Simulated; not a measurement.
# Sr2SbCoO6, PBE +U: a self-consistent calculation at fixed positions

Program: an electronic-structure code (development build), plane waves with its own PAW datasets. The cell is a known structure type with other elements put in, at an estimated volume. It was generated, and needn't be a real material.

## Input

Lengths are in Å, energies in eV and positions fractional. Keys for the starting density, mixing and convergence are left out.

```yaml
crystal:
  lattice:
    - [0.0, 5.430243, 0.0]
    - [5.430243, 0.0, 0.0]
    - [2.715122, 2.715122, -3.949848]
  atoms:
    - { symbol: Sr, position: [0.258, 0.758, 0.484] }
    - { symbol: Sr, position: [0.758, 0.258, 0.484] }
    - { symbol: Sb, position: [0.001, 0.001, 0.998] }
    - { symbol: Co, position: [0.496, 0.496, 0.008] }
    - { symbol: O, position: [0.767, 0.767, 0.466] }
    - { symbol: O, position: [0.232, 0.232, 0.536] }
    - { symbol: O, position: [0.263, 0.263, 0.956] }
    - { symbol: O, position: [0.263, 0.781, 0.956] }
    - { symbol: O, position: [0.781, 0.781, 0.956] }
    - { symbol: O, position: [0.781, 0.263, 0.956] }
kpoints:
  mp_grid: { grid: [4, 4, 5], shift: [0.0, 0.0, 0.0] }
magnetization:
  spin_polarized: true
scf:
  occupations: { method: fermi_dirac }
hamiltonian:
  pseudopotentials: { kind: paw }
  xc: pbe
  hubbard:
    projectors: all-electron-ortho-atomic
    sites: [{ species: Co, l: d, u_eff: 3.32 }]
    double_counting: amf
basis:
  ecutwfc: 420
```

## Result

- Free energy: -22107.3076 eV per cell, -2210.7308 eV per atom (its zero depends on the PAW datasets)
- Energy extrapolated to zero smearing: -22107.3066 eV per cell
- Valence electrons: 88
- k-points at the start of the run: 42 (the crystal's symmetry wasn't imposed)
- Spin: collinear, with every site's spin moment under 0.01 μB

Electrons near each atom are the smooth valence density's integral over a sphere (radii in Å: Sr 1.40, Sb 1.40, Co 1.39, O 0.95). The spheres may overlap, only waves up to 11 Å⁻¹ are summed, and the values aren't ionic charges.

| Atom | Electrons |
|---|---|
| Sr 1 | 8.06 |
| Sr 2 | 8.06 |
| Sb 3 | 15.34 |
| Co 4 | 16.77 |
| O 5 | 5.82 |
| O 6 | 5.85 |
| O 7 | 5.82 |
| O 8 | 5.82 |
| O 9 | 5.82 |
| O 10 | 5.82 |

Eigenvalues of the Hubbard occupation matrices (spin up; spin down):

- Co 4 3d: 0.25 0.34 0.99 1.00 1.00; 0.25 0.34 0.99 1.00 1.00

Long-wave Fourier components of the smooth valence density, as its integral over the cell times exp(-iG·r), in electrons:

| h k l | d, Å | Re | Im |
|---|---|---|---|
| 0 1 1 | 4.475 | -0.77 | 0.60 |
| 1 0 1 | 4.475 | -0.78 | 0.60 |
| 0 1 0 | 4.475 | -0.78 | -0.60 |
| 1 0 0 | 4.475 | -0.78 | -0.60 |
| 0 0 1 | 3.950 | 21.9 | 3.94 |
| 1 -1 0 | 3.840 | 22.3 | 0.00 |
| 1 1 1 | 3.840 | 22.3 | 0.00 |
| 1 1 2 | 2.753 | 19.9 | 0.36 |
| 1 -1 1 | 2.753 | 19.9 | 0.36 |
| 1 -1 -1 | 2.753 | 19.9 | -0.36 |
| 1 1 0 | 2.753 | 19.9 | -0.36 |
| 0 2 1 | 2.715 | 19.5 | 0.00 |
| 2 0 1 | 2.715 | 19.6 | 0.00 |
| 0 1 2 | 2.369 | -5.32 | 1.31 |

This state isn't known to be the ground state.
